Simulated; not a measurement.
# S8H2Co2, r2SCAN: a self-consistent calculation at fixed positions

Program: an electronic-structure code (development build), plane waves with its own PAW datasets. The cell is a known structure type with other elements put in, at an estimated volume. It was generated, and needn't be a real material.

## Input

Lengths are in Å, energies in eV and positions fractional. Keys for the starting density, mixing and convergence are left out.

```yaml
crystal:
  lattice:
    - [5.61959529, 0.0, 0.0]
    - [0.0, 6.84404629, 0.0]
    - [0.0, 0.0, 5.95859092]
  atoms:
    - { symbol: S, position: [0.254, 0.3757, 0.3939] }
    - { symbol: S, position: [0.746, 0.3757, 0.1061] }
    - { symbol: S, position: [0.746, 0.6243, 0.6061] }
    - { symbol: S, position: [0.254, 0.6243, 0.8939] }
    - { symbol: H, position: [0.0, 0.1773, 0.25] }
    - { symbol: H, position: [0.0, 0.8227, 0.75] }
    - { symbol: S, position: [0.2176, 0.108, 0.9321] }
    - { symbol: S, position: [0.7824, 0.108, 0.5679] }
    - { symbol: S, position: [0.7824, 0.892, 0.0679] }
    - { symbol: S, position: [0.2176, 0.892, 0.4321] }
    - { symbol: Co, position: [0.5, 0.6712, 0.25] }
    - { symbol: Co, position: [0.5, 0.3288, 0.75] }
kpoints:
  mp_grid: { grid: [3, 3, 3], shift: [0.5, 0.5, 0.5] }
magnetization:
  spin_polarized: false
scf:
  occupations: { method: fermi_dirac }
  lower_state_search: "off"
hamiltonian:
  pseudopotentials: { kind: paw }
  xc: r2scan
basis:
  ecutwfc: 500
```

## Result

- Free energy: -17529.6976 eV per cell, -1460.8081 eV per atom (its zero depends on the PAW datasets)
- Energy extrapolated to zero smearing: -17529.4833 eV per cell
- Valence electrons: 84
- k-points at the start of the run: 10
- Spin: not polarised

Electrons near each atom are the smooth valence density's integral over a sphere (radii in Å: S 1.32, H 0.66, Co 1.39). The spheres may overlap, only waves up to 11 Å⁻¹ are summed, and the values aren't ionic charges.

| Atom | Electrons |
|---|---|
| S 1 | 4.93 |
| S 2 | 4.93 |
| S 3 | 4.93 |
| S 4 | 4.93 |
| H 5 | 0.40 |
| H 6 | 0.40 |
| S 7 | 4.88 |
| S 8 | 4.88 |
| S 9 | 4.88 |
| S 10 | 4.88 |
| Co 11 | 16.22 |
| Co 12 | 16.22 |

Long-wave Fourier components of the smooth valence density, as its integral over the cell times exp(-iG·r), in electrons:

| h k l | d, Å | Re | Im |
|---|---|---|---|
| 0 1 0 | 6.844 | -12.9 | 0.00 |
| 1 0 0 | 5.620 | -25.7 | 0.00 |
| 0 1 1 | 4.494 | 21.5 | 0.00 |
| 0 1 -1 | 4.494 | -21.5 | 0.00 |
| 1 1 0 | 4.343 | 17.0 | 0.00 |
| 1 -1 0 | 4.343 | 17.0 | 0.00 |
| 1 1 1 | 3.510 | -23.8 | 0.00 |
| 1 1 -1 | 3.510 | 23.7 | 0.00 |
| 1 -1 1 | 3.510 | 23.8 | 0.00 |
| 1 -1 -1 | 3.510 | -23.7 | 0.00 |
| 0 2 0 | 3.422 | -12.6 | 0.00 |
| 0 0 2 | 2.979 | -17.1 | 0.00 |
| 0 2 1 | 2.967 | -11.6 | 0.00 |
| 0 2 -1 | 2.967 | 11.6 | 0.00 |

This state isn't known to be the ground state.
